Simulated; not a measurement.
# Cl12Ir4, a composed functional: a self-consistent calculation at fixed positions

Program: an electronic-structure code (development build), plane waves with its own PAW datasets. The cell is a crystal's, with a point defect. It was generated, and needn't be a real material.

## Input

Lengths are in Å, energies in eV and positions fractional. Keys for the starting density, mixing and convergence are left out.

```yaml
crystal:
  lattice:
    - [-3.895835, 5.087876, 0.083349]
    - [3.669414, 0.016483, 10.477229]
    - [3.412953, 4.745774, 0.093377]
  atoms:
    - { symbol: Cl, position: [0.308202, 0.067133, 0.411211] }
    - { symbol: Cl, position: [0.837544, 0.072317, 0.991296] }
    - { symbol: Cl, position: [0.009403, 0.406772, 0.817282] }
    - { symbol: Cl, position: [0.463374, 0.394228, 0.253364] }
    - { symbol: Cl, position: [0.683375, 0.914879, 0.587616] }
    - { symbol: Cl, position: [0.228252, 0.926969, 0.994725] }
    - { symbol: Cl, position: [0.063724, 0.562811, 0.173046] }
    - { symbol: Cl, position: [0.558421, 0.606549, 0.714084] }
    - { symbol: Ir, position: [0.015639, 0.08697, 0.235508] }
    - { symbol: Ir, position: [0.219324, 0.402431, 0.0075] }
    - { symbol: Ir, position: [0.997122, 0.927459, 0.789456] }
    - { symbol: Cl, position: [0.772482, 0.576921, 0.96663] }
    - { symbol: Cl, position: [0.371366, 0.249155, 0.867575] }
    - { symbol: Cl, position: [0.927315, 0.245762, 0.369856] }
    - { symbol: Cl, position: [0.633785, 0.732745, 0.108356] }
    - { symbol: Ir, position: [0.055507, 0.732306, 0.6956] }
kpoints:
  mp_grid: { grid: [3, 2, 4], shift: [0.5, 0.0, 0.5] }
magnetization:
  spin_polarized: false
scf:
  occupations: { method: fermi_dirac }
  lower_state_search: "off"
hamiltonian:
  pseudopotentials: { kind: paw }
  xc:
    exchange: { pbe: { weight: 1.0, kappa: 0.65, mu: 0.2367 } }
    correlation: lyp
basis:
  ecutwfc: 420
```

## Result

- Free energy: -60747.3549 eV per cell, -3796.7097 eV per atom (its zero depends on the PAW datasets)
- Energy extrapolated to zero smearing: -60747.1408 eV per cell
- Valence electrons: 152
- k-points at the start of the run: 12
- Spin: not polarised

Electrons near each atom are the smooth valence density's integral over a sphere (radii in Å: Cl 1.28, Ir 1.40). The spheres may overlap, only waves up to 11 Å⁻¹ are summed, and the values aren't ionic charges.

| Atom | Electrons |
|---|---|
| Cl 1 | 6.20 |
| Cl 2 | 6.54 |
| Cl 3 | 6.63 |
| Cl 4 | 6.23 |
| Cl 5 | 6.12 |
| Cl 6 | 6.33 |
| Cl 7 | 6.16 |
| Cl 8 | 6.11 |
| Ir 9 | 16.15 |
| Ir 10 | 16.30 |
| Ir 11 | 16.03 |
| Cl 12 | 6.39 |
| Cl 13 | 6.22 |
| Cl 14 | 6.34 |
| Cl 15 | 6.15 |
| Ir 16 | 15.83 |

Long-wave Fourier components of the smooth valence density, as its integral over the cell times exp(-iG·r), in electrons:

| h k l | d, Å | Re | Im |
|---|---|---|---|
| 0 1 0 | 10.467 | 8.50 | 1.54 |
| 1 0 0 | 5.914 | 42.8 | -14.7 |
| 1 -1 0 | 5.857 | 34.1 | 2.61 |
| 0 1 1 | 5.438 | -42.4 | -7.04 |
| 0 0 1 | 5.371 | 28.8 | 10.3 |
| 0 2 0 | 5.234 | 14.2 | 4.67 |
| 1 0 1 | 4.898 | 6.09 | -1.21 |
| 1 1 0 | 4.648 | 5.22 | 9.86 |
| 1 -2 0 | 4.566 | -7.97 | -0.14 |
| 1 1 1 | 4.499 | -28.5 | 4.38 |
| 0 2 1 | 4.418 | -6.72 | 2.17 |
| 1 -1 1 | 4.376 | 31.8 | 5.35 |
| 0 1 -1 | 4.313 | 13.7 | -5.47 |
| 1 2 1 | 3.642 | 1.13 | -3.70 |

This state isn't known to be the ground state.
